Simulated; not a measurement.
# ScCo2Si2, a composed functional: a self-consistent calculation at fixed positions

Program: an electronic-structure code (development build), plane waves with its own PAW datasets. The cell is a known structure type with other elements put in, then strained and with its atoms displaced. It was generated, and needn't be a real material.

## Input

Lengths are in Å, energies in eV and positions fractional. Keys for the starting density, mixing and convergence are left out.

```yaml
crystal:
  lattice:
    - [0.008719, 3.666706, -0.018496]
    - [3.665072, 0.008719, 0.027807]
    - [1.801389, 1.86133, -4.726994]
  atoms:
    - { symbol: Sc, position: [0.984636, 0.977715, 0.015492] }
    - { symbol: Co, position: [0.736486, 0.23633, 0.496763] }
    - { symbol: Co, position: [0.285142, 0.755239, 0.487594] }
    - { symbol: Si, position: [0.400686, 0.348087, 0.287446] }
    - { symbol: Si, position: [0.626766, 0.592238, 0.715764] }
kpoints:
  mp_grid: { grid: [3, 3, 2], shift: [0, 0, 0] }
magnetization:
  spin_polarized: false
scf:
  occupations: { method: fermi_dirac }
hamiltonian:
  pseudopotentials: { kind: paw }
  xc: { preset: r2scan0, exx: 0.103 }
basis:
  ecutwfc: 500
```

## Result

The hybrid ran on the mesh above. Its free energy and density were then corrected to a 5×5×4 mesh, by adding the change that an r2SCAN run showed between the two meshes.

- Free energy: -13680.3659 eV per cell, -2736.0732 eV per atom (its zero depends on the PAW datasets)
- Valence electrons: 53
- k-points at the start of the run: 10
- Spin: not polarised

Electrons near each atom are the smooth valence density's integral over a sphere (radii in Å: Sc 1.40, Co 1.39, Si 1.40). The spheres may overlap, only waves up to 11 Å⁻¹ are summed, and the values aren't ionic charges.

| Atom | Electrons |
|---|---|
| Sc 1 | 9.52 |
| Co 2 | 18.00 |
| Co 3 | 17.95 |
| Si 4 | 5.00 |
| Si 5 | 4.62 |

Long-wave Fourier components of the smooth valence density, as its integral over the cell times exp(-iG·r), in electrons:

| h k l | d, Å | Re | Im |
|---|---|---|---|
| 0 0 1 | 4.731 | -22.6 | -2.30 |
| 0 1 0 | 3.435 | 6.37 | 0.59 |
| 1 0 1 | 3.430 | 9.01 | 0.08 |
| 1 0 0 | 3.407 | 0.47 | 1.17 |
| 0 1 1 | 3.400 | 4.62 | -0.03 |
| 1 1 1 | 2.598 | -16.4 | 0.71 |
| 1 -1 0 | 2.586 | -16.5 | 1.56 |
| 0 1 -1 | 2.409 | 3.76 | 1.42 |
| 1 0 2 | 2.403 | 3.79 | -0.66 |
| 1 0 -1 | 2.379 | 9.60 | 0.43 |
| 0 1 2 | 2.373 | 5.80 | -0.13 |
| 0 0 2 | 2.365 | 25.8 | 1.21 |
| 1 -1 1 | 2.286 | 25.8 | -1.54 |
| 1 1 0 | 2.281 | 25.5 | 0.24 |

This state isn't known to be the ground state.
